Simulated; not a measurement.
# Ga3Mg3La3, r2SCAN: a self-consistent calculation at fixed positions

Program: an electronic-structure code (development build), plane waves with its own PAW datasets. The cell is strained, with displaced atoms. It was generated, and needn't be a real material.

## Input

Lengths are in Å, energies in eV and positions fractional. Keys for the starting density, mixing and convergence are left out.

```yaml
crystal:
  lattice:
    - [7.560264, -0.146092, -0.069664]
    - [-3.906651, 6.926774, 0.14294]
    - [-0.042117, 0.075471, 4.643682]
  atoms:
    - { symbol: Ga, position: [0.315301, 0.670069, 0.493334] }
    - { symbol: Ga, position: [0.66541, 0.338432, 0.497803] }
    - { symbol: Ga, position: [0.988498, 0.999091, 0.016391] }
    - { symbol: Mg, position: [0.250911, 0.009506, 0.489563] }
    - { symbol: Mg, position: [0.757131, 0.746407, 0.501352] }
    - { symbol: Mg, position: [0.996787, 0.240677, 0.530403] }
    - { symbol: La, position: [0.593525, 0.004634, 0.974135] }
    - { symbol: La, position: [0.423327, 0.425368, 0.006361] }
    - { symbol: La, position: [0.993533, 0.578416, 0.972121] }
kpoints:
  mp_grid: { grid: [3, 3, 4], shift: [0.0, 0.5, 0.5] }
magnetization:
  spin_polarized: false
scf:
  occupations: { method: fermi_dirac }
  lower_state_search: "off"
hamiltonian:
  pseudopotentials: { kind: paw }
  xc: r2scan
basis:
  ecutwfc: 500
```

## Result

- Free energy: -35948.5974 eV per cell, -3994.2886 eV per atom (its zero depends on the PAW datasets)
- Energy extrapolated to zero smearing: -35948.5477 eV per cell
- Valence electrons: 102
- k-points at the start of the run: 18
- Spin: not polarised

Electrons near each atom are the smooth valence density's integral over a sphere (radii in Å: Ga 1.40, Mg 1.40, La 1.40). The spheres may overlap, only waves up to 11 Å⁻¹ are summed, and the values aren't ionic charges.

| Atom | Electrons |
|---|---|
| Ga 1 | 12.00 |
| Ga 2 | 12.05 |
| Ga 3 | 12.00 |
| Mg 4 | 8.86 |
| Mg 5 | 8.86 |
| Mg 6 | 8.87 |
| La 7 | 8.15 |
| La 8 | 8.14 |
| La 9 | 8.18 |

Long-wave Fourier components of the smooth valence density, as its integral over the cell times exp(-iG·r), in electrons:

| h k l | d, Å | Re | Im |
|---|---|---|---|
| 0 1 0 | 6.847 | 2.52 | -0.20 |
| 1 -1 0 | 6.722 | 2.75 | -0.65 |
| 1 0 0 | 6.513 | 4.28 | 1.51 |
| 0 0 1 | 4.641 | -15.7 | 1.42 |
| 1 -2 0 | 3.973 | 16.4 | -1.44 |
| 0 1 1 | 3.899 | 9.41 | -0.95 |
| 1 -1 -1 | 3.876 | 10.7 | 5.05 |
| 1 1 0 | 3.844 | 16.9 | -3.64 |
| 0 1 -1 | 3.787 | 7.11 | 0.99 |
| 1 0 -1 | 3.780 | 8.95 | 0.71 |
| 1 0 1 | 3.780 | 6.06 | 2.91 |
| 2 -1 0 | 3.778 | 16.4 | 8.95 |
| 1 -1 1 | 3.765 | 7.21 | 0.04 |
| 0 2 0 | 3.424 | 2.99 | -1.91 |

This state isn't known to be the ground state.
